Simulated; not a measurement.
# Mg2Li2B2, a composed functional: a self-consistent calculation at fixed positions

Program: an electronic-structure code (development build), plane waves with its own PAW datasets. The cell is a known structure type with other elements put in, at an estimated volume. It was generated, and needn't be a real material.

## Input

Lengths are in Å, energies in eV and positions fractional. Keys for the starting density, mixing and convergence are left out.

```yaml
crystal:
  lattice:
    - [3.657518, 0.0, 0.0]
    - [0.0, 3.657518, 0.0]
    - [0.0, 0.0, 6.243962]
  atoms:
    - { symbol: Mg, position: [0.0, 0.0, 0.0] }
    - { symbol: Mg, position: [0.5, 0.5, 0.0] }
    - { symbol: Li, position: [0.5, 0.0, 0.661] }
    - { symbol: Li, position: [0.0, 0.5, 0.339] }
    - { symbol: B, position: [0.5, 0.0, 0.206] }
    - { symbol: B, position: [0.0, 0.5, 0.794] }
kpoints:
  mp_grid: { grid: [3, 3, 2], shift: [0, 0, 0] }
magnetization:
  spin_polarized: false
scf:
  occupations: { method: fermi_dirac, width: 0.0428 }
hamiltonian:
  pseudopotentials: { kind: paw }
  xc: { exchange: pbe, correlation: pbe, exx: { coeff: 0.136 } }
basis:
  ecutwfc: 420
```

## Result

The hybrid ran on the mesh above. Its free energy and density were then corrected to a 5×5×3 mesh, by adding the change that a PBE run showed between the two meshes.

- Free energy: -4564.2813 eV per cell, -760.7136 eV per atom (its zero depends on the PAW datasets)
- Valence electrons: 32
- k-points at the start of the run: 6
- Spin: not polarised

Electrons near each atom are the smooth valence density's integral over a sphere (radii in Å: Mg 1.40, Li 1.40, B 1.15). The spheres may overlap, only waves up to 11 Å⁻¹ are summed, and the values aren't ionic charges.

| Atom | Electrons |
|---|---|
| Mg 1 | 9.69 |
| Mg 2 | 9.69 |
| Li 3 | 2.62 |
| Li 4 | 2.62 |
| B 5 | 2.54 |
| B 6 | 2.54 |

Long-wave Fourier components of the smooth valence density, as its integral over the cell times exp(-iG·r), in electrons:

| h k l | d, Å | Re | Im |
|---|---|---|---|
| 0 0 1 | 6.244 | 16.7 | 0.00 |
| 0 1 1 | 3.156 | 0.00 | 0.36 |
| 0 1 -1 | 3.156 | 0.00 | -0.36 |
| 1 0 1 | 3.156 | 0.00 | -0.36 |
| 1 0 -1 | 3.156 | 0.00 | 0.36 |
| 0 0 2 | 3.122 | 10.3 | 0.00 |
| 1 1 0 | 2.586 | 7.95 | 0.00 |
| 1 -1 0 | 2.586 | 7.95 | 0.00 |
| 1 1 1 | 2.389 | 13.9 | 0.00 |
| 1 1 -1 | 2.389 | 13.9 | 0.00 |
| 1 -1 1 | 2.389 | 13.9 | 0.00 |
| 1 -1 -1 | 2.389 | 13.9 | 0.00 |
| 0 1 2 | 2.375 | 0.00 | -3.90 |
| 0 1 -2 | 2.375 | 0.00 | 3.90 |

This state isn't known to be the ground state.
